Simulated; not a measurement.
# Bi2Te2S, PBE: a self-consistent calculation at fixed positions

Program: an electronic-structure code (development build), plane waves with its own PAW datasets. The cell matches entry 9008043 of the Crystallography Open Database, at 0.997 times its volume per atom.

## Input

Lengths are in Å, energies in eV and positions fractional. Keys for the starting density, mixing and convergence are left out.

```yaml
crystal:
  lattice:
    - [10.32020899, 0.0, 0.0]
    - [9.41548732, 4.22556112, 0.0]
    - [9.41548732, 2.01592745, 3.71367675]
  atoms:
    - { symbol: Bi, position: [0.392, 0.392, 0.392] }
    - { symbol: Bi, position: [0.608, 0.608, 0.608] }
    - { symbol: Te, position: [0.788, 0.788, 0.788] }
    - { symbol: Te, position: [0.212, 0.212, 0.212] }
    - { symbol: S, position: [0.0, 0.0, 0.0] }
kpoints:
  mp_grid: { grid: [5, 5, 5], shift: [0.0, 0.0, 0.0] }
magnetization:
  spin_polarized: false
scf:
  occupations: { method: fermi_dirac }
  lower_state_search: "off"
hamiltonian:
  pseudopotentials: { kind: paw }
  xc: pbe
basis:
  ecutwfc: 420
```

## Result

- Free energy: -39656.4444 eV per cell, -7931.2889 eV per atom (its zero depends on the PAW datasets)
- Energy extrapolated to zero smearing: -39656.4426 eV per cell
- Valence electrons: 68
- k-points at the start of the run: 19
- Spin: not polarised

Electrons near each atom are the smooth valence density's integral over a sphere (radii in Å: Bi 1.40, Te 1.40, S 1.32). The spheres may overlap, only waves up to 11 Å⁻¹ are summed, and the values aren't ionic charges.

| Atom | Electrons |
|---|---|
| Bi 1 | 12.62 |
| Bi 2 | 12.62 |
| Te 3 | 14.01 |
| Te 4 | 14.01 |
| S 5 | 5.18 |

Long-wave Fourier components of the smooth valence density, as its integral over the cell times exp(-iG·r), in electrons:

| h k l | d, Å | Re | Im |
|---|---|---|---|
| 1 1 1 | 10.014 | -1.76 | 0.00 |
| 2 2 2 | 5.007 | -12.8 | 0.00 |
| 1 0 0 | 3.714 | -6.06 | 0.00 |
| 0 1 0 | 3.714 | -6.06 | 0.00 |
| 0 0 1 | 3.714 | -6.06 | 0.00 |
| 0 1 1 | 3.631 | -11.9 | 0.00 |
| 1 0 1 | 3.631 | -11.9 | 0.00 |
| 1 1 0 | 3.631 | -11.9 | 0.00 |
| 2 1 1 | 3.350 | -0.87 | 0.00 |
| 1 1 2 | 3.350 | -0.87 | 0.00 |
| 1 2 1 | 3.350 | -0.87 | 0.00 |
| 3 3 3 | 3.338 | 3.20 | 0.00 |
| 1 2 2 | 3.177 | 37.2 | 0.00 |
| 2 1 2 | 3.177 | 37.2 | 0.00 |

This state isn't known to be the ground state.
